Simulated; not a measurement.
# SiTe2, PBE: a self-consistent calculation at fixed positions

Program: an electronic-structure code (development build), plane waves with its own PAW datasets. The cell is strained, with displaced atoms. It was generated, and needn't be a real material.

## Input

Lengths are in Å, energies in eV and positions fractional. Keys for the starting density, mixing and convergence are left out.

```yaml
crystal:
  lattice:
    - [4.292123, 0.012139, 0.018966]
    - [-2.135549, 3.80453, 0.054927]
    - [0.029735, 0.116601, 6.68108]
  atoms:
    - { symbol: Si, position: [0.982302, 0.995795, 0.986932] }
    - { symbol: Te, position: [0.358236, 0.681097, 0.241976] }
    - { symbol: Te, position: [0.66919, 0.311754, 0.727796] }
kpoints:
  mp_grid: { grid: [5, 5, 3], shift: [0.5, 0.5, 0.0] }
magnetization:
  spin_polarized: false
scf:
  occupations: { method: fermi_dirac }
  lower_state_search: "off"
hamiltonian:
  pseudopotentials: { kind: paw }
  xc: pbe
basis:
  ecutwfc: 420
```

## Result

- Free energy: -14594.5246 eV per cell, -4864.8415 eV per atom (its zero depends on the PAW datasets)
- Energy extrapolated to zero smearing: -14594.4752 eV per cell
- Valence electrons: 36
- k-points at the start of the run: 38
- Spin: not polarised

Electrons near each atom are the smooth valence density's integral over a sphere (radii in Å: Si 1.40, Te 1.40). The spheres may overlap, only waves up to 11 Å⁻¹ are summed, and the values aren't ionic charges.

| Atom | Electrons |
|---|---|
| Si 1 | 2.73 |
| Te 2 | 13.91 |
| Te 3 | 13.90 |

Long-wave Fourier components of the smooth valence density, as its integral over the cell times exp(-iG·r), in electrons:

| h k l | d, Å | Re | Im |
|---|---|---|---|
| 0 0 1 | 6.678 | 1.74 | 0.13 |
| 0 1 0 | 3.809 | -7.22 | -0.15 |
| 1 0 0 | 3.748 | -10.7 | 1.24 |
| 1 -1 0 | 3.731 | -10.2 | 1.41 |
| 0 1 1 | 3.358 | 20.2 | 2.37 |
| 0 0 2 | 3.339 | -18.7 | -3.62 |
| 1 0 1 | 3.303 | -15.0 | 0.10 |
| 1 -1 -1 | 3.270 | -14.9 | 3.33 |
| 0 1 -1 | 3.261 | -16.8 | 1.24 |
| 1 -1 1 | 3.244 | 18.4 | -0.05 |
| 1 0 -1 | 3.235 | 17.9 | -3.03 |
| 0 1 2 | 2.555 | 5.44 | 1.16 |
| 1 0 2 | 2.524 | 10.3 | 1.16 |
| 1 -1 -2 | 2.499 | 9.51 | -2.82 |

This state isn't known to be the ground state.
